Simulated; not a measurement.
# La2O2Sn, a composed functional: a self-consistent calculation at fixed positions

Program: an electronic-structure code (development build), plane waves with its own PAW datasets. The cell is a known structure type with other elements put in, at an estimated volume. It was generated, and needn't be a real material.

## Input

Lengths are in Å, energies in eV and positions fractional. Keys for the starting density, mixing and convergence are left out.

```yaml
crystal:
  lattice:
    - [0.0, 4.047763, 0.0]
    - [4.047763, 0.0, 0.0]
    - [2.023882, 2.023882, -6.415628]
  atoms:
    - { symbol: La, position: [0.34094, 0.34094, 0.31812] }
    - { symbol: La, position: [0.65906, 0.65906, 0.68188] }
    - { symbol: O, position: [0.25, 0.75, 0.5] }
    - { symbol: O, position: [0.75, 0.25, 0.5] }
    - { symbol: Sn, position: [0.0, 0.0, 0.0] }
kpoints:
  mp_grid: { grid: [3, 3, 2], shift: [0, 0, 0] }
magnetization:
  spin_polarized: false
scf:
  occupations: { method: fermi_dirac, width: 0.0117 }
hamiltonian:
  pseudopotentials: { kind: paw }
  xc: { preset: r2scan0, exx: 0.158 }
basis:
  ecutwfc: 500
```

## Result

The hybrid ran on the mesh above. Its free energy and density were then corrected to a 5×5×3 mesh, by adding the change that an r2SCAN run showed between the two meshes.

- Free energy: -19712.2420 eV per cell, -3942.4484 eV per atom (its zero depends on the PAW datasets)
- Valence electrons: 48
- k-points at the start of the run: 8
- Spin: not polarised

Electrons near each atom are the smooth valence density's integral over a sphere (radii in Å: La 1.40, O 0.95, Sn 1.40). The spheres may overlap, only waves up to 11 Å⁻¹ are summed, and the values aren't ionic charges.

| Atom | Electrons |
|---|---|
| La 1 | 8.30 |
| La 2 | 8.30 |
| O 3 | 5.79 |
| O 4 | 5.79 |
| Sn 5 | 12.25 |

Long-wave Fourier components of the smooth valence density, as its integral over the cell times exp(-iG·r), in electrons:

| h k l | d, Å | Re | Im |
|---|---|---|---|
| 0 0 1 | 6.416 | -6.32 | 0.00 |
| 0 1 0 | 3.860 | 3.75 | 0.00 |
| 0 1 1 | 3.860 | 3.75 | 0.00 |
| 1 0 0 | 3.860 | 3.75 | 0.00 |
| 1 0 1 | 3.860 | 3.75 | 0.00 |
| 0 0 2 | 3.208 | 12.2 | 0.00 |
| 0 1 2 | 2.940 | 15.7 | 0.00 |
| 0 1 -1 | 2.940 | 15.7 | 0.00 |
| 1 0 2 | 2.940 | 15.7 | 0.00 |
| 1 0 -1 | 2.940 | 15.7 | 0.00 |
| 1 1 1 | 2.862 | 6.27 | 0.00 |
| 1 -1 0 | 2.862 | 6.27 | 0.00 |
| 1 1 0 | 2.614 | 12.8 | 0.00 |
| 1 -1 1 | 2.614 | 12.8 | 0.00 |

This state isn't known to be the ground state.
